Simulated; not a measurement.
# Zn4Mo2, a composed functional: a self-consistent calculation at fixed positions

Program: an electronic-structure code (development build), plane waves with its own PAW datasets. The cell is a known structure type with other elements put in, at an estimated volume. It was generated, and needn't be a real material.

## Input

Lengths are in Å, energies in eV and positions fractional. Keys for the starting density, mixing and convergence are left out.

```yaml
crystal:
  lattice:
    - [2.076842, 3.597193, 0.0]
    - [-2.076842, 3.597193, 0.0]
    - [0.0, 0.0, 5.079932]
  atoms:
    - { symbol: Zn, position: [0.0, 0.0, 0.0] }
    - { symbol: Zn, position: [0.0, 0.0, 0.5] }
    - { symbol: Mo, position: [0.3333, 0.3334, 0.25] }
    - { symbol: Mo, position: [0.6666, 0.6667, 0.75] }
    - { symbol: Zn, position: [0.3333, 0.3334, 0.75] }
    - { symbol: Zn, position: [0.6666, 0.6667, 0.25] }
kpoints:
  mp_grid: { grid: [5, 5, 4], shift: [0.0, 0.0, 0.5] }
magnetization:
  spin_polarized: false
scf:
  occupations: { method: gaussian, width: 0.0699 }
  lower_state_search: "off"
hamiltonian:
  pseudopotentials: { kind: paw }
  xc:
    exchange: { pbe: { weight: 1.0, kappa: 0.772, mu: 0.18 } }
    correlation: pbe
basis:
  ecutwfc: 420
```

## Result

- Free energy: -23059.5654 eV per cell, -3843.2609 eV per atom (its zero depends on the PAW datasets)
- Energy extrapolated to zero smearing: -23059.5553 eV per cell
- Valence electrons: 76
- k-points at the start of the run: 18
- Spin: not polarised

Electrons near each atom are the smooth valence density's integral over a sphere (radii in Å: Zn 1.40, Mo 1.40). The spheres may overlap, only waves up to 11 Å⁻¹ are summed, and the values aren't ionic charges.

| Atom | Electrons |
|---|---|
| Zn 1 | 11.88 |
| Zn 2 | 11.88 |
| Mo 3 | 13.01 |
| Mo 4 | 13.01 |
| Zn 5 | 12.20 |
| Zn 6 | 12.20 |

Long-wave Fourier components of the smooth valence density, as its integral over the cell times exp(-iG·r), in electrons:

| h k l | d, Å | Re | Im |
|---|---|---|---|
| 0 1 0 | 3.597 | 0.06 | 0.01 |
| 1 0 0 | 3.597 | 0.06 | -0.01 |
| 1 1 0 | 3.597 | 0.07 | 0.00 |
| 0 1 1 | 2.936 | 1.34 | 0.00 |
| 0 1 -1 | 2.936 | -1.34 | 0.00 |
| 1 0 1 | 2.936 | 1.34 | 0.00 |
| 1 0 -1 | 2.936 | -1.34 | 0.00 |
| 1 1 1 | 2.936 | -1.34 | 0.00 |
| 1 1 -1 | 2.936 | 1.34 | 0.00 |
| 0 0 2 | 2.540 | -12.7 | 0.00 |
| 1 -1 0 | 2.077 | 35.3 | 0.01 |
| 1 2 0 | 2.077 | 35.3 | -0.01 |
| 2 1 0 | 2.077 | 35.3 | 0.01 |
| 0 1 2 | 2.075 | 24.2 | 0.00 |

This state isn't known to be the ground state.
